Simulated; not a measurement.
# AlSi15C16, PBE: a self-consistent calculation at fixed positions

Program: an electronic-structure code (development build), plane waves with its own PAW datasets. The cell is a crystal's, with a point defect. It was generated, and needn't be a real material.

## Input

Lengths are in Å, energies in eV and positions fractional. Keys for the starting density, mixing and convergence are left out.

```yaml
crystal:
  lattice:
    - [6.17033173, 0.0, 0.0]
    - [-3.08516587, 5.34366403, 0.0]
    - [0.0, 0.0, 9.96508575]
  atoms:
    - { symbol: Al, position: [0.166666667, 0.833333333, 0.0] }
    - { symbol: Si, position: [0.166666667, 0.833333333, 0.5] }
    - { symbol: Si, position: [0.166666667, 0.333333333, 0.0] }
    - { symbol: Si, position: [0.166666667, 0.333333333, 0.5] }
    - { symbol: Si, position: [0.666666667, 0.833333333, 0.0] }
    - { symbol: Si, position: [0.666666667, 0.833333333, 0.5] }
    - { symbol: Si, position: [0.666666667, 0.333333333, 0.0] }
    - { symbol: Si, position: [0.666666667, 0.333333333, 0.5] }
    - { symbol: Si, position: [0.333333333, 0.666666667, 0.25] }
    - { symbol: Si, position: [0.333333333, 0.666666667, 0.75] }
    - { symbol: Si, position: [0.333333333, 0.166666667, 0.25] }
    - { symbol: Si, position: [0.333333333, 0.166666667, 0.75] }
    - { symbol: Si, position: [0.833333333, 0.666666667, 0.25] }
    - { symbol: Si, position: [0.833333333, 0.666666667, 0.75] }
    - { symbol: Si, position: [0.833333333, 0.166666667, 0.25] }
    - { symbol: Si, position: [0.833333333, 0.166666667, 0.75] }
    - { symbol: C, position: [0.166666667, 0.833333333, 0.1895], spin: 0.25 }
    - { symbol: C, position: [0.166666667, 0.833333333, 0.6895] }
    - { symbol: C, position: [0.166666667, 0.333333333, 0.1895] }
    - { symbol: C, position: [0.166666667, 0.333333333, 0.6895] }
    - { symbol: C, position: [0.666666667, 0.833333333, 0.1895] }
    - { symbol: C, position: [0.666666667, 0.833333333, 0.6895] }
    - { symbol: C, position: [0.666666667, 0.333333333, 0.1895] }
    - { symbol: C, position: [0.666666667, 0.333333333, 0.6895] }
    - { symbol: C, position: [0.333333333, 0.666666667, 0.4395] }
    - { symbol: C, position: [0.333333333, 0.666666667, 0.9395], spin: 0.25 }
    - { symbol: C, position: [0.333333333, 0.166666667, 0.4395] }
    - { symbol: C, position: [0.333333333, 0.166666667, 0.9395], spin: 0.25 }
    - { symbol: C, position: [0.833333333, 0.666666667, 0.4395] }
    - { symbol: C, position: [0.833333333, 0.666666667, 0.9395], spin: 0.25 }
    - { symbol: C, position: [0.833333333, 0.166666667, 0.4395] }
    - { symbol: C, position: [0.833333333, 0.166666667, 0.9395] }
kpoints:
  mp_grid: { grid: [4, 4, 2], shift: [0.0, 0.0, 0.0] }
magnetization:
  spin_polarized: true
scf:
  occupations: { method: fermi_dirac, width: 0.0579 }
hamiltonian:
  pseudopotentials: { kind: paw }
  xc: pbe
basis:
  ecutwfc: 420
```

## Result

- Free energy: -14093.8858 eV per cell, -440.4339 eV per atom (its zero depends on the PAW datasets)
- Energy extrapolated to zero smearing: -14093.8637 eV per cell
- Valence electrons: 127
- k-points at the start of the run: 8
- Spin: collinear, with every site's spin moment under 0.01 μB

Electrons near each atom are the smooth valence density's integral over a sphere (radii in Å: Al 1.40, Si 1.40, C 1.06). The spheres may overlap, only waves up to 11 Å⁻¹ are summed, and the values aren't ionic charges.

| Atom | Electrons |
|---|---|
| Al 1 | 3.61 |
| Si 2 | 4.55 |
| Si 3 | 4.55 |
| Si 4 | 4.55 |
| Si 5 | 4.55 |
| Si 6 | 4.55 |
| Si 7 | 4.55 |
| Si 8 | 4.55 |
| Si 9 | 4.55 |
| Si 10 | 4.55 |
| Si 11 | 4.55 |
| Si 12 | 4.55 |
| Si 13 | 4.55 |
| Si 14 | 4.55 |
| Si 15 | 4.55 |
| Si 16 | 4.55 |
| C 17 | 4.26 |
| C 18 | 4.27 |
| C 19 | 4.27 |
| C 20 | 4.27 |
| C 21 | 4.27 |
| C 22 | 4.27 |
| C 23 | 4.27 |
| C 24 | 4.27 |
| C 25 | 4.27 |
| C 26 | 4.24 |
| C 27 | 4.27 |
| C 28 | 4.24 |
| C 29 | 4.27 |
| C 30 | 4.24 |
| C 31 | 4.27 |
| C 32 | 4.26 |

Long-wave Fourier components of the smooth valence density, as its integral over the cell times exp(-iG·r), in electrons:

| h k l | d, Å | Re | Im |
|---|---|---|---|
| 0 0 1 | 9.965 | -0.88 | -0.01 |
| 0 1 0 | 5.344 | -0.40 | -0.62 |
| 1 0 0 | 5.344 | -0.40 | 0.62 |
| 1 -1 0 | 5.344 | 0.40 | 0.62 |
| 0 0 2 | 4.982 | -0.72 | 0.05 |
| 0 1 1 | 4.709 | -0.36 | -0.64 |
| 0 1 -1 | 4.709 | -0.41 | -0.57 |
| 1 0 1 | 4.709 | -0.41 | 0.57 |
| 1 0 -1 | 4.709 | -0.36 | 0.64 |
| 1 -1 1 | 4.709 | 0.36 | 0.64 |
| 1 -1 -1 | 4.709 | 0.41 | 0.57 |
| 0 1 2 | 3.644 | -0.32 | -0.56 |
| 0 1 -2 | 3.644 | -0.32 | -0.49 |
| 1 0 2 | 3.644 | -0.32 | 0.49 |

This state isn't known to be the ground state.
